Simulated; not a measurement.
# Au2Cs2Sn2, r2SCAN: a self-consistent calculation at fixed positions

Program: an electronic-structure code (development build), plane waves with its own PAW datasets. The cell is a known structure type with other elements put in, then strained and with its atoms displaced. It was generated, and needn't be a real material.

## Input

Lengths are in Å, energies in eV and positions fractional. Keys for the starting density, mixing and convergence are left out.

```yaml
crystal:
  lattice:
    - [4.997634, -0.13839, -0.040062]
    - [-2.618667, 4.502683, -0.011744]
    - [-0.0801, -0.073359, 9.524194]
  atoms:
    - { symbol: Au, position: [0.272016, 0.631915, 0.245487] }
    - { symbol: Au, position: [0.642841, 0.351511, 0.728534] }
    - { symbol: Cs, position: [0.978547, 0.968113, 0.019956] }
    - { symbol: Cs, position: [0.048305, 0.06133, 0.510589] }
    - { symbol: Sn, position: [0.378382, 0.677003, 0.746115] }
    - { symbol: Sn, position: [0.703076, 0.367769, 0.25405] }
kpoints:
  mp_grid: { grid: [4, 4, 2], shift: [0.0, 0.0, 0.0] }
magnetization:
  spin_polarized: false
scf:
  occupations: { method: fermi_dirac, width: 0.0699 }
  lower_state_search: "off"
hamiltonian:
  pseudopotentials: { kind: paw }
  xc: r2scan
basis:
  ecutwfc: 500
```

## Result

- Free energy: -49775.7175 eV per cell, -8295.9529 eV per atom (its zero depends on the PAW datasets)
- Energy extrapolated to zero smearing: -49775.6736 eV per cell
- Valence electrons: 84
- k-points at the start of the run: 20
- Spin: not polarised

Electrons near each atom are the smooth valence density's integral over a sphere (radii in Å: Au 1.40, Cs 1.40, Sn 1.40). The spheres may overlap, only waves up to 11 Å⁻¹ are summed, and the values aren't ionic charges.

| Atom | Electrons |
|---|---|
| Au 1 | 17.89 |
| Au 2 | 17.80 |
| Cs 3 | 6.71 |
| Cs 4 | 6.72 |
| Sn 5 | 12.16 |
| Sn 6 | 12.28 |

Long-wave Fourier components of the smooth valence density, as its integral over the cell times exp(-iG·r), in electrons:

| h k l | d, Å | Re | Im |
|---|---|---|---|
| 0 0 1 | 9.522 | -2.63 | -0.61 |
| 0 0 2 | 4.761 | -41.6 | -7.12 |
| 1 -1 0 | 4.454 | -11.7 | -1.94 |
| 0 1 0 | 4.428 | -21.1 | -0.29 |
| 1 0 0 | 4.250 | -12.0 | -1.23 |
| 1 -1 -1 | 4.046 | -6.30 | -5.87 |
| 0 1 -1 | 4.039 | -4.58 | 1.23 |
| 1 -1 1 | 4.023 | 7.08 | 8.86 |
| 0 1 1 | 3.991 | 7.27 | 7.70 |
| 1 0 -1 | 3.913 | 10.2 | 11.3 |
| 1 0 1 | 3.849 | -7.10 | -11.3 |
| 0 1 -2 | 3.268 | 33.4 | -2.58 |
| 1 -1 -2 | 3.265 | 26.9 | 1.44 |
| 1 -1 2 | 3.241 | 22.9 | 1.23 |

This state isn't known to be the ground state.
